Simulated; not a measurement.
# IrLiGa2, revPBE: a self-consistent calculation at fixed positions

Program: an electronic-structure code (development build), plane waves with its own PAW datasets. The cell is a known structure type with other elements put in, at an estimated volume. It was generated, and needn't be a real material.

## Input

Lengths are in Å, energies in eV and positions fractional. Keys for the starting density, mixing and convergence are left out.

```yaml
crystal:
  lattice:
    - [0.0, 2.96623455, 2.96623455]
    - [2.96623455, 0.0, 2.96623455]
    - [2.96623455, 2.96623455, 0.0]
  atoms:
    - { symbol: Ir, position: [0.0, 0.0, 0.0] }
    - { symbol: Li, position: [0.5, 0.5, 0.5] }
    - { symbol: Ga, position: [0.25, 0.25, 0.25] }
    - { symbol: Ga, position: [0.75, 0.75, 0.75] }
kpoints:
  mp_grid: { grid: [5, 5, 5], shift: [0.0, 0.0, 0.0] }
magnetization:
  spin_polarized: false
scf:
  occupations: { method: fermi_dirac, width: 0.0523 }
  lower_state_search: "off"
hamiltonian:
  pseudopotentials: { kind: paw }
  xc: revpbe
basis:
  ecutwfc: 420
```

## Result

- Free energy: -19725.7494 eV per cell, -4931.4373 eV per atom (its zero depends on the PAW datasets)
- Energy extrapolated to zero smearing: -19725.7420 eV per cell
- Valence electrons: 46
- k-points at the start of the run: 10
- Spin: not polarised

Electrons near each atom are the smooth valence density's integral over a sphere (radii in Å: Ir 1.40, Li 1.40, Ga 1.40). The spheres may overlap, only waves up to 11 Å⁻¹ are summed, and the values aren't ionic charges.

| Atom | Electrons |
|---|---|
| Ir 1 | 16.43 |
| Li 2 | 3.44 |
| Ga 3 | 12.38 |
| Ga 4 | 12.38 |

Long-wave Fourier components of the smooth valence density, as the integral over the cell of the density times exp(-iG·r), in electrons:

| h k l | d, Å | Re | Im |
|---|---|---|---|
| 0 0 1 | 3.425 | 9.22 | 0.00 |
| 0 1 0 | 3.425 | 9.22 | 0.00 |
| 1 0 0 | 3.425 | 9.22 | 0.00 |
| 1 1 1 | 3.425 | 9.22 | 0.00 |
| 0 1 1 | 2.966 | -6.28 | 0.00 |
| 1 0 1 | 2.966 | -6.28 | 0.00 |
| 1 1 0 | 2.966 | -6.28 | 0.00 |
| 0 1 -1 | 2.097 | 22.0 | 0.00 |
| 1 0 -1 | 2.097 | 22.0 | 0.00 |
| 1 1 2 | 2.097 | 22.0 | 0.00 |
| 1 2 1 | 2.097 | 22.0 | 0.00 |
| 1 -1 0 | 2.097 | 22.0 | 0.00 |
| 2 1 1 | 2.097 | 22.0 | 0.00 |
| 1 1 -1 | 1.789 | 3.10 | 0.00 |

This state isn't known to be the ground state.
